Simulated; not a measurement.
# Se3Sb2Mg2, r2SCAN: a self-consistent calculation at fixed positions

Program: an electronic-structure code (development build), plane waves with its own PAW datasets. The cell is a crystal's, with a point defect. It was generated, and needn't be a real material.

## Input

Lengths are in Å, energies in eV and positions fractional. Keys for the starting density, mixing and convergence are left out.

```yaml
crystal:
  lattice:
    - [4.12671, -0.056367, -0.008268]
    - [-0.060682, 4.336879, 0.01033]
    - [-0.023737, 0.027546, 11.65377]
  atoms:
    - { symbol: Se, position: [0.483618, 0.508582, 0.777418] }
    - { symbol: Se, position: [0.013538, 0.503045, 0.717968] }
    - { symbol: Se, position: [0.527177, 0.521066, 0.220761] }
    - { symbol: Sb, position: [0.970259, 0.024755, 0.993505] }
    - { symbol: Sb, position: [0.515695, 0.959821, 0.502041] }
    - { symbol: Mg, position: [0.490974, 0.49292, 0.994997] }
    - { symbol: Mg, position: [0.974166, 0.494551, 0.49823] }
kpoints:
  mp_grid: { grid: [4, 4, 2], shift: [0.0, 0.5, 0.0] }
magnetization:
  spin_polarized: false
scf:
  occupations: { method: fermi_dirac, width: 0.0398 }
  lower_state_search: "off"
hamiltonian:
  pseudopotentials: { kind: paw }
  xc: r2scan
basis:
  ecutwfc: 500
```

## Result

- Free energy: -33282.7758 eV per cell, -4754.6823 eV per atom (its zero depends on the PAW datasets)
- Energy extrapolated to zero smearing: -33282.7565 eV per cell
- Valence electrons: 98
- k-points at the start of the run: 16
- Spin: not polarised

Electrons near each atom are the smooth valence density's integral over a sphere (radii in Å: Se 1.40, Sb 1.40, Mg 1.40). The spheres may overlap, only waves up to 11 Å⁻¹ are summed, and the values aren't ionic charges.

| Atom | Electrons |
|---|---|
| Se 1 | 15.55 |
| Se 2 | 15.54 |
| Se 3 | 14.69 |
| Sb 4 | 12.95 |
| Sb 5 | 13.00 |
| Mg 6 | 8.96 |
| Mg 7 | 8.82 |

Long-wave Fourier components of the smooth valence density, as its integral over the cell times exp(-iG·r), in electrons:

| h k l | d, Å | Re | Im |
|---|---|---|---|
| 0 0 1 | 11.654 | 2.40 | 16.1 |
| 0 0 2 | 5.827 | 3.02 | -4.52 |
| 0 1 0 | 4.336 | -33.2 | 3.13 |
| 1 0 0 | 4.125 | -13.0 | 3.80 |
| 0 1 1 | 4.070 | -1.05 | -16.3 |
| 0 1 -1 | 4.057 | -2.62 | 7.97 |
| 1 0 -1 | 3.894 | -5.71 | -12.5 |
| 0 0 3 | 3.885 | -5.78 | -8.07 |
| 1 0 1 | 3.884 | 2.91 | 11.6 |
| 0 1 2 | 3.486 | 38.0 | 2.99 |
| 0 1 -2 | 3.471 | 36.6 | -6.77 |
| 1 0 -2 | 3.373 | 10.0 | 7.53 |
| 1 0 2 | 3.361 | 11.2 | -0.01 |
| 1 -1 0 | 3.031 | 10.9 | 7.13 |

This state isn't known to be the ground state.
